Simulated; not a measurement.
# Gd2PtAl6Si4, PBE: a self-consistent calculation at fixed positions

Program: an electronic-structure code (development build), plane waves with its own PAW datasets. The cell is a crystal's, with a point defect. It was generated, and needn't be a real material.

## Input

Lengths are in Å, energies in eV and positions fractional. Keys for the starting density, mixing and convergence are left out.

```yaml
crystal:
  lattice:
    - [4.221693, -0.027733, -0.015789]
    - [-2.134864, 3.682112, -0.009269]
    - [-2.1834, 1.155591, 17.345142]
  atoms:
    - { symbol: Gd, position: [0.445368, 0.586016, 0.296837] }
    - { symbol: Gd, position: [0.550762, 0.396999, 0.686737] }
    - { symbol: Pt, position: [0.915015, 0.947813, 0.990639] }
    - { symbol: Al, position: [0.177424, 0.889378, 0.388442] }
    - { symbol: Si, position: [0.848226, 0.12949, 0.580399] }
    - { symbol: Si, position: [0.761403, 0.351971, 0.198244] }
    - { symbol: Si, position: [0.222649, 0.654021, 0.801504] }
    - { symbol: Al, position: [0.850467, 0.178567, 0.437694] }
    - { symbol: Al, position: [0.226305, 0.879268, 0.547867] }
    - { symbol: Al, position: [0.635638, 0.25141, 0.0455] }
    - { symbol: Al, position: [0.355096, 0.714812, 0.957645] }
    - { symbol: Si, position: [0.076016, 0.912086, 0.160523] }
    - { symbol: Al, position: [0.963407, 0.114595, 0.841589] }
kpoints:
  mp_grid: { grid: [5, 5, 1], shift: [0.0, 0.0, 0.0] }
magnetization:
  spin_polarized: false
scf:
  occupations: { method: fermi_dirac }
  lower_state_search: "off"
hamiltonian:
  pseudopotentials: { kind: paw }
  xc: pbe
basis:
  ecutwfc: 420
```

## Result

- Free energy: -36942.7607 eV per cell, -2841.7508 eV per atom (its zero depends on the PAW datasets)
- Energy extrapolated to zero smearing: -36941.8646 eV per cell
- Valence electrons: 88
- k-points at the start of the run: 13
- Spin: not polarised

Electrons near each atom are the smooth valence density's integral over a sphere (radii in Å: Gd 1.40, Pt 1.40, Al 1.40, Si 1.40). The spheres may overlap, only waves up to 11 Å⁻¹ are summed, and the values aren't ionic charges.

| Atom | Electrons |
|---|---|
| Gd 1 | 15.93 |
| Gd 2 | 15.81 |
| Pt 3 | 17.34 |
| Al 4 | 2.31 |
| Si 5 | 3.52 |
| Si 6 | 3.52 |
| Si 7 | 3.49 |
| Al 8 | 2.16 |
| Al 9 | 2.18 |
| Al 10 | 2.15 |
| Al 11 | 2.77 |
| Si 12 | 3.28 |
| Al 13 | 2.27 |

Long-wave Fourier components of the smooth valence density, as its integral over the cell times exp(-iG·r), in electrons:

| h k l | d, Å | Re | Im |
|---|---|---|---|
| 0 0 1 | 17.342 | 6.36 | -0.72 |
| 0 0 2 | 8.671 | -6.42 | -1.63 |
| 0 0 3 | 5.781 | 33.2 | 7.55 |
| 0 0 4 | 4.335 | 16.8 | 3.46 |
| 1 -1 -1 | 3.671 | -5.90 | 3.39 |
| 0 1 0 | 3.661 | -5.25 | 2.53 |
| 1 -1 0 | 3.643 | 22.5 | 2.16 |
| 0 1 1 | 3.627 | 27.4 | 7.31 |
| 1 0 0 | 3.627 | -8.32 | 6.01 |
| 1 0 -1 | 3.609 | 22.7 | 4.80 |
| 1 -1 -2 | 3.542 | 15.5 | 2.42 |
| 0 1 -1 | 3.539 | 5.08 | 4.73 |
| 1 0 1 | 3.494 | 11.0 | 6.08 |
| 0 0 5 | 3.468 | -4.14 | -0.42 |

This state isn't known to be the ground state.
